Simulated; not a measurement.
# Cs3, PBE: a self-consistent calculation at fixed positions

Program: an electronic-structure code (development build), plane waves with its own PAW datasets. The system is an isolated atom, molecule or cluster in a periodic box.

## Input

Lengths are in Å, energies in eV and positions fractional. Keys for the starting density, mixing and convergence are left out.

```yaml
crystal:
  lattice:
    - [17.414588, 0.0, 0.0]
    - [0.0, 17.414588, 0.0]
    - [0.0, 0.0, 17.414588]
  atoms:
    - { symbol: Cs, position: [0.5, 0.5, 0.5] }
    - { symbol: Cs, position: [0.74846805, 0.5, 0.5] }
    - { symbol: Cs, position: [0.25153195, 0.5, 0.5] }
kpoints:
  mp_grid: { grid: [1, 1, 1], shift: [0.0, 0.0, 0.0] }
magnetization:
  spin_polarized: false
scf:
  occupations: { method: methfessel_paxton, width: 0.0483 }
  lower_state_search: "off"
hamiltonian:
  pseudopotentials: { kind: paw }
  xc: pbe
basis:
  ecutwfc: 420
```

## Result

- Free energy: -17010.6608 eV per cell, -5670.2203 eV per atom (its zero depends on the PAW datasets)
- Energy extrapolated to zero smearing: -17010.6574 eV per cell
- Valence electrons: 27
- k-points at the start of the run: 1
- Spin: not polarised

Electrons near each atom are the smooth valence density's integral over a sphere (radii in Å: Cs 1.40). The spheres may overlap, only waves up to 11 Å⁻¹ are summed, and the values aren't ionic charges.

| Atom | Electrons |
|---|---|
| Cs 1 | 6.65 |
| Cs 2 | 6.65 |
| Cs 3 | 6.65 |

Long-wave Fourier components of the smooth valence density, as its integral over the cell times exp(-iG·r), in electrons:

| h k l | d, Å | Re | Im |
|---|---|---|---|
| 0 0 1 | 17.415 | -25.8 | 0.00 |
| 0 1 0 | 17.415 | -25.8 | 0.00 |
| 1 0 0 | 17.415 | -8.89 | 0.00 |
| 0 1 1 | 12.314 | 24.7 | 0.00 |
| 0 1 -1 | 12.314 | 24.7 | 0.00 |
| 1 0 1 | 12.314 | 8.50 | 0.00 |
| 1 0 -1 | 12.314 | 8.50 | 0.00 |
| 1 1 0 | 12.314 | 8.50 | 0.00 |
| 1 -1 0 | 12.314 | 8.50 | 0.00 |
| 1 1 1 | 10.054 | -8.15 | 0.00 |
| 1 1 -1 | 10.054 | -8.15 | 0.00 |
| 1 -1 1 | 10.054 | -8.15 | 0.00 |
| 1 -1 -1 | 10.054 | -8.15 | 0.00 |
| 0 0 2 | 8.707 | 22.8 | 0.00 |

This state isn't known to be the ground state.
